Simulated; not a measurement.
# YCsS2, a composed functional: a self-consistent calculation at fixed positions

Program: an electronic-structure code (development build), plane waves with its own PAW datasets. The cell is a known structure type with other elements put in, at an estimated volume. It was generated, and needn't be a real material.

## Input

Lengths are in Å, energies in eV and positions fractional. Keys for the starting density, mixing and convergence are left out.

```yaml
crystal:
  lattice:
    - [4.091544, 0.0, 0.0]
    - [-2.045772, 3.543388, 0.0]
    - [-2.045772, 1.181129, 7.697593]
  atoms:
    - { symbol: "Y", position: [0.5, 0.5, 0.5] }
    - { symbol: Cs, position: [0.0, 0.0, 0.0] }
    - { symbol: S, position: [0.2309, 0.7691, 0.6927] }
    - { symbol: S, position: [0.7691, 0.2309, 0.3073] }
kpoints:
  mp_grid: { grid: [3, 3, 2], shift: [0, 0, 0] }
magnetization:
  spin_polarized: false
scf:
  occupations: { method: fermi_dirac }
hamiltonian:
  pseudopotentials: { kind: paw }
  xc: { exchange: pbesol, correlation: pbesol, exx: { coeff: 0.267 } }
basis:
  ecutwfc: 420
```

## Result

The hybrid ran on the mesh above. Its free energy and density were then corrected to a 5×5×3 mesh, by adding the change that a PBEsol run showed between the two meshes.

- Free energy: -11219.2773 eV per cell, -2804.8193 eV per atom (its zero depends on the PAW datasets)
- Valence electrons: 32
- k-points at the start of the run: 8
- Spin: not polarised

Electrons near each atom are the smooth valence density's integral over a sphere (radii in Å: Y 1.40, Cs 1.40, S 1.32). The spheres may overlap, only waves up to 11 Å⁻¹ are summed, and the values aren't ionic charges.

| Atom | Electrons |
|---|---|
| Y 1 | 8.73 |
| Cs 2 | 6.72 |
| S 3 | 5.39 |
| S 4 | 5.39 |

Long-wave Fourier components of the smooth valence density, as the integral over the cell of the density times exp(-iG·r), in electrons:

| h k l | d, Å | Re | Im |
|---|---|---|---|
| 0 0 1 | 7.698 | -5.91 | 0.00 |
| 0 0 2 | 3.849 | 5.31 | 0.00 |
| 1 0 0 | 3.502 | -1.26 | 0.00 |
| 1 -1 -1 | 3.502 | -1.26 | 0.00 |
| 0 1 0 | 3.502 | -1.26 | 0.00 |
| 1 0 -1 | 3.388 | 3.27 | 0.00 |
| 1 -1 0 | 3.388 | 3.27 | 0.00 |
| 0 1 1 | 3.388 | 3.27 | 0.00 |
| 1 0 1 | 3.020 | 13.1 | 0.00 |
| 0 1 -1 | 3.020 | 13.1 | 0.00 |
| 1 -1 -2 | 3.020 | 13.1 | 0.00 |
| 1 0 -2 | 2.811 | 0.45 | 0.00 |
| 1 -1 1 | 2.811 | 0.44 | 0.00 |
| 0 1 2 | 2.811 | 0.45 | 0.00 |

This state isn't known to be the ground state.
